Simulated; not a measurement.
# K2Sc2S4, PBE: a self-consistent calculation at fixed positions

Program: an electronic-structure code (development build), plane waves with its own PAW datasets. The cell is strained, with displaced atoms. It was generated, and needn't be a real material.

## Input

Lengths are in Å, energies in eV and positions fractional. Keys for the starting density, mixing and convergence are left out.

```yaml
crystal:
  lattice:
    - [5.691355, 3.250952, -0.084201]
    - [-1.880266, 3.221763, -0.026038]
    - [1.841867, 0.994634, 7.191921]
  atoms:
    - { symbol: K, position: [0.99551, 0.019097, 0.998509] }
    - { symbol: K, position: [0.502516, 0.489149, 0.996544] }
    - { symbol: Sc, position: [0.003914, 0.500025, 0.499065] }
    - { symbol: Sc, position: [0.50458, 0.997064, 0.494816] }
    - { symbol: S, position: [0.26734, 0.495139, 0.693203] }
    - { symbol: S, position: [0.762897, 0.995986, 0.698843] }
    - { symbol: S, position: [0.237931, 0.990086, 0.303776] }
    - { symbol: S, position: [0.723731, 0.47603, 0.313132] }
kpoints:
  mp_grid: { grid: [3, 5, 3], shift: [0.0, 0.5, 0.0] }
magnetization:
  spin_polarized: false
scf:
  occupations: { method: fermi_dirac }
  lower_state_search: "off"
hamiltonian:
  pseudopotentials: { kind: paw }
  xc: pbe
basis:
  ecutwfc: 420
```

## Result

- Free energy: -10969.4228 eV per cell, -1371.1778 eV per atom (its zero depends on the PAW datasets)
- Energy extrapolated to zero smearing: -10969.4228 eV per cell
- Valence electrons: 64
- k-points at the start of the run: 23
- Spin: not polarised

Electrons near each atom are the smooth valence density's integral over a sphere (radii in Å: K 1.40, Sc 1.40, S 1.32). The spheres may overlap, only waves up to 11 Å⁻¹ are summed, and the values aren't ionic charges.

| Atom | Electrons |
|---|---|
| K 1 | 7.89 |
| K 2 | 7.90 |
| Sc 3 | 9.54 |
| Sc 4 | 9.63 |
| S 5 | 5.42 |
| S 6 | 5.42 |
| S 7 | 5.43 |
| S 8 | 5.46 |

Long-wave Fourier components of the smooth valence density, as its integral over the cell times exp(-iG·r), in electrons:

| h k l | d, Å | Re | Im |
|---|---|---|---|
| 0 0 1 | 7.218 | -11.0 | 0.01 |
| 1 0 0 | 6.317 | -0.61 | 0.32 |
| 1 0 1 | 5.543 | 0.02 | 0.61 |
| 1 0 -1 | 4.227 | 0.40 | -0.19 |
| 0 1 0 | 3.730 | 0.01 | -1.34 |
| 0 0 2 | 3.609 | 15.2 | 1.21 |
| 1 0 2 | 3.571 | -0.23 | -0.28 |
| 0 1 -1 | 3.333 | 0.47 | -0.73 |
| 0 1 1 | 3.295 | 0.02 | -1.33 |
| 2 0 1 | 3.227 | -0.80 | 0.77 |
| 1 -1 0 | 3.219 | -1.71 | 0.77 |
| 1 1 0 | 3.205 | -0.71 | 0.19 |
| 2 0 0 | 3.158 | 12.2 | -0.87 |
| 1 -1 1 | 3.117 | 12.3 | 1.05 |

This state isn't known to be the ground state.
